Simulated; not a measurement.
# Ce2B12, a composed functional +U: a self-consistent calculation at fixed positions

Program: an electronic-structure code (development build), plane waves with its own PAW datasets. The cell is a slab in vacuum. It was generated, and needn't be a real material.

## Input

Lengths are in Å, energies in eV and positions fractional. Keys for the starting density, mixing and convergence are left out.

```yaml
crystal:
  lattice:
    - [4.074215, 0.0, 0.0]
    - [0.001813, -4.084963, 0.0]
    - [0.0, 0.0, 24.22918915]
  atoms:
    - { symbol: Ce, position: [0.498297, 0.484504, 0.48343012] }
    - { symbol: Ce, position: [0.520493, 0.490754, 0.64918347] }
    - { symbol: B, position: [0.974312, 0.307653, 0.40040505] }
    - { symbol: B, position: [0.022554, 0.281322, 0.56862931] }
    - { symbol: B, position: [0.002404, 0.662543, 0.39531002] }
    - { symbol: B, position: [0.99468, 0.706288, 0.56814479] }
    - { symbol: B, position: [0.322561, 0.952889, 0.39372257] }
    - { symbol: B, position: [0.316552, 0.996788, 0.57022987] }
    - { symbol: B, position: [0.721751, 0.972572, 0.3991834] }
    - { symbol: B, position: [0.717053, 0.026035, 0.56510309] }
    - { symbol: B, position: [0.978123, 0.968581, 0.45986613] }
    - { symbol: B, position: [0.973111, 0.007592, 0.61072437] }
    - { symbol: B, position: [0.994551, 0.984031, 0.35081653] }
    - { symbol: B, position: [0.985126, 0.021732, 0.51694673] }
kpoints:
  mp_grid: { grid: [5, 5, 1], shift: [0.5, 0.0, 0.0] }
magnetization:
  spin_polarized: false
scf:
  occupations: { method: fermi_dirac }
hamiltonian:
  pseudopotentials: { kind: paw }
  xc: { exchange: { slater: 0.68, rpw86: 0.32 }, correlation: pbe }
  hubbard:
    projectors: all-electron-ortho-atomic
    sites: [{ species: Ce, l: f, u_eff: 2.13 }]
efield:
  axis: 3
  dipole_correction: true
basis:
  ecutwfc: 420
```

## Result

- Free energy: -14649.2828 eV per cell, -1046.3773 eV per atom (its zero depends on the PAW datasets)
- Energy extrapolated to zero smearing: -14649.0826 eV per cell
- Valence electrons: 60
- k-points at the start of the run: 13
- Spin: not polarised

Electrons near each atom are the smooth valence density's integral over a sphere (radii in Å: Ce 1.40, B 1.15). The spheres may overlap, only waves up to 11 Å⁻¹ are summed, and the values aren't ionic charges.

| Atom | Electrons |
|---|---|
| Ce 1 | 9.25 |
| Ce 2 | 9.24 |
| B 3 | 3.49 |
| B 4 | 4.02 |
| B 5 | 3.70 |
| B 6 | 3.61 |
| B 7 | 3.23 |
| B 8 | 3.61 |
| B 9 | 3.75 |
| B 10 | 4.12 |
| B 11 | 3.42 |
| B 12 | 3.88 |
| B 13 | 3.20 |
| B 14 | 4.06 |

Eigenvalues of the Hubbard occupation matrices (for one spin):

- Ce 1 4f: 0.04 0.05 0.06 0.07 0.08 0.11 0.13
- Ce 2 4f: 0.01 0.01 0.02 0.03 0.03 0.04 0.40

Long-wave Fourier components of the smooth valence density, as the integral over the cell of the density times exp(-iG·r), in electrons:

| h k l | d, Å | Re | Im |
|---|---|---|---|
| 0 0 1 | 24.229 | -48.8 | 5.11 |
| 0 0 2 | 12.115 | 23.3 | -5.32 |
| 0 0 3 | 8.076 | 0.11 | 1.05 |
| 0 0 4 | 6.057 | -9.92 | 3.04 |
| 0 0 5 | 4.846 | 6.84 | -3.16 |
| 0 1 0 | 4.085 | -0.42 | -0.47 |
| 1 0 0 | 4.074 | -0.07 | 2.11 |
| 0 0 6 | 4.038 | 0.58 | -0.09 |
| 0 1 1 | 4.028 | 0.93 | -4.49 |
| 0 1 -1 | 4.028 | -1.51 | 5.51 |
| 1 0 1 | 4.018 | -1.10 | -7.01 |
| 1 0 -1 | 4.018 | -0.02 | 3.79 |
| 0 1 2 | 3.871 | -0.42 | 4.12 |
| 0 1 -2 | 3.871 | 3.01 | -5.39 |

This state isn't known to be the ground state. Spin polarisation was switched off, and a magnetic state may lie much lower.
